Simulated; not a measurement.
# Pd6MoSb2, PBE: a self-consistent calculation at fixed positions

Program: an electronic-structure code (development build), plane waves with its own PAW datasets. The cell is disordered. It was generated, and needn't be a real material.

## Input

Lengths are in Å, energies in eV and positions fractional. Keys for the starting density, mixing and convergence are left out.

```yaml
crystal:
  lattice:
    - [5.899209, 0.252064, 0.381344]
    - [-0.021194, 6.148896, -0.90603]
    - [-0.081736, 0.912974, 4.867908]
  atoms:
    - { symbol: Pd, position: [0.30865, 0.604247, 0.011303] }
    - { symbol: Pd, position: [0.019167, 0.868303, 0.736287] }
    - { symbol: Pd, position: [0.384269, 0.921603, 0.357086] }
    - { symbol: Mo, position: [0.760139, 0.453314, 0.924253] }
    - { symbol: Pd, position: [0.150815, 0.198243, 0.026562] }
    - { symbol: Pd, position: [0.126088, 0.470818, 0.534479] }
    - { symbol: Pd, position: [0.568173, 0.342379, 0.443243] }
    - { symbol: Sb, position: [0.861931, 0.790615, 0.253905] }
    - { symbol: Sb, position: [0.555386, 0.01036, 0.839924] }
kpoints:
  mp_grid: { grid: [3, 3, 4], shift: [0.5, 0.5, 0.0] }
magnetization:
  spin_polarized: false
scf:
  occupations: { method: fermi_dirac }
  lower_state_search: "off"
hamiltonian:
  pseudopotentials: { kind: paw }
  xc: pbe
basis:
  ecutwfc: 420
```

## Result

- Free energy: -59760.3655 eV per cell, -6640.0406 eV per atom (its zero depends on the PAW datasets)
- Energy extrapolated to zero smearing: -59760.2128 eV per cell
- Valence electrons: 152
- k-points at the start of the run: 19
- Spin: not polarised

Electrons near each atom are the smooth valence density's integral over a sphere (radii in Å: Pd 1.40, Mo 1.40, Sb 1.40). The spheres may overlap, only waves up to 11 Å⁻¹ are summed, and the values aren't ionic charges.

| Atom | Electrons |
|---|---|
| Pd 1 | 17.20 |
| Pd 2 | 17.32 |
| Pd 3 | 17.24 |
| Mo 4 | 12.26 |
| Pd 5 | 17.19 |
| Pd 6 | 17.14 |
| Pd 7 | 17.11 |
| Sb 8 | 13.08 |
| Sb 9 | 13.07 |

Long-wave Fourier components of the smooth valence density, as its integral over the cell times exp(-iG·r), in electrons:

| h k l | d, Å | Re | Im |
|---|---|---|---|
| 0 1 0 | 6.208 | -2.53 | 5.77 |
| 1 0 0 | 5.906 | 1.22 | -19.3 |
| 0 0 1 | 4.942 | 6.09 | 0.77 |
| 1 1 0 | 4.338 | -4.13 | 11.3 |
| 1 -1 0 | 4.222 | -5.96 | -10.4 |
| 0 1 1 | 3.940 | 4.91 | 2.38 |
| 1 0 1 | 3.895 | 2.06 | 8.57 |
| 0 1 -1 | 3.798 | 0.84 | -0.88 |
| 1 0 -1 | 3.694 | 8.72 | -15.4 |
| 1 1 1 | 3.372 | -7.00 | -9.27 |
| 1 -1 1 | 3.231 | 12.4 | 9.39 |
| 1 -1 -1 | 3.190 | 12.4 | 18.5 |
| 1 1 -1 | 3.159 | 11.7 | -21.1 |
| 0 2 0 | 3.104 | 13.2 | 25.8 |

This state isn't known to be the ground state.
